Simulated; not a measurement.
# O8V2Yb2, r2SCAN: a self-consistent calculation at fixed positions

Program: an electronic-structure code (development build), plane waves with its own PAW datasets. The cell is strained, with displaced atoms. It was generated, and needn't be a real material.

## Input

Lengths are in Å, energies in eV and positions fractional. Keys for the starting density, mixing and convergence are left out.

```yaml
crystal:
  lattice:
    - [-3.67189564, 3.71849008, 3.09955625]
    - [3.64182517, -3.7667845, 3.1201496]
    - [3.52094699, 3.61583584, -3.15412972]
  atoms:
    - { symbol: O, position: [0.5484558, 0.34667181, 0.19959699] }
    - { symbol: O, position: [0.12227714, 0.4231089, 0.31610533] }
    - { symbol: O, position: [0.17867181, 0.35804413, 0.81373278] }
    - { symbol: O, position: [0.10140205, 0.7891815, 0.70053949] }
    - { symbol: O, position: [0.2081769, 0.89473763, 0.31039023] }
    - { symbol: O, position: [0.63780745, 0.43715917, 0.790675] }
    - { symbol: O, position: [0.59579984, 0.9077955, 0.6969329] }
    - { symbol: O, position: [0.65209381, 0.84000521, 0.1958313] }
    - { symbol: V, position: [0.49409269, 0.49053967, 0.00123284] }
    - { symbol: V, position: [0.24945975, 0.7533115, 0.49884411] }
    - { symbol: Yb, position: [0.01628113, 0.99795344, 0.00148221] }
    - { symbol: Yb, position: [0.74319567, 0.24201675, 0.49667999] }
kpoints:
  mp_grid: { grid: [4, 4, 4], shift: [0.5, 0.0, 0.0] }
magnetization:
  spin_polarized: false
scf:
  occupations: { method: cold, width: 0.013 }
  lower_state_search: standard
hamiltonian:
  pseudopotentials: { kind: paw }
  xc: r2scan
basis:
  ecutwfc: 500
```

## Result

- Free energy: -38007.2965 eV per cell, -3167.2747 eV per atom (its zero depends on the PAW datasets)
- Energy extrapolated to zero smearing: -38007.2962 eV per cell
- Valence electrons: 122
- k-points at the start of the run: 32
- Spin: not polarised

Electrons near each atom are the smooth valence density's integral over a sphere (radii in Å: O 0.95, V 1.40, Yb 1.40). The spheres may overlap, only waves up to 11 Å⁻¹ are summed, and the values aren't ionic charges.

| Atom | Electrons |
|---|---|
| O 1 | 5.74 |
| O 2 | 5.81 |
| O 3 | 5.86 |
| O 4 | 5.78 |
| O 5 | 5.81 |
| O 6 | 5.72 |
| O 7 | 5.73 |
| O 8 | 5.77 |
| V 9 | 15.40 |
| V 10 | 15.54 |
| Yb 11 | 21.85 |
| Yb 12 | 21.88 |

Long-wave Fourier components of the smooth valence density, as its integral over the cell times exp(-iG·r), in electrons:

| h k l | d, Å | Re | Im |
|---|---|---|---|
| 1 -1 0 | 5.231 | -0.42 | -3.02 |
| 0 0 1 | 5.017 | -0.66 | -0.50 |
| 0 1 -1 | 4.779 | 5.59 | 6.22 |
| 1 0 -1 | 4.718 | 7.23 | -8.89 |
| 1 0 0 | 4.706 | 4.24 | 3.24 |
| 0 1 0 | 4.671 | 7.44 | -6.91 |
| 1 -1 1 | 3.664 | 59.4 | -1.82 |
| 1 -1 -1 | 3.579 | 58.0 | -1.93 |
| 1 1 -1 | 3.110 | 0.44 | -1.63 |
| 1 -2 1 | 2.939 | 2.47 | 0.13 |
| 2 -1 0 | 2.916 | 3.28 | -6.47 |
| 2 -1 -1 | 2.897 | 0.69 | -1.40 |
| 1 -2 0 | 2.892 | 1.71 | -3.31 |
| 0 1 -2 | 2.872 | 3.34 | -2.85 |

This state isn't known to be the ground state.
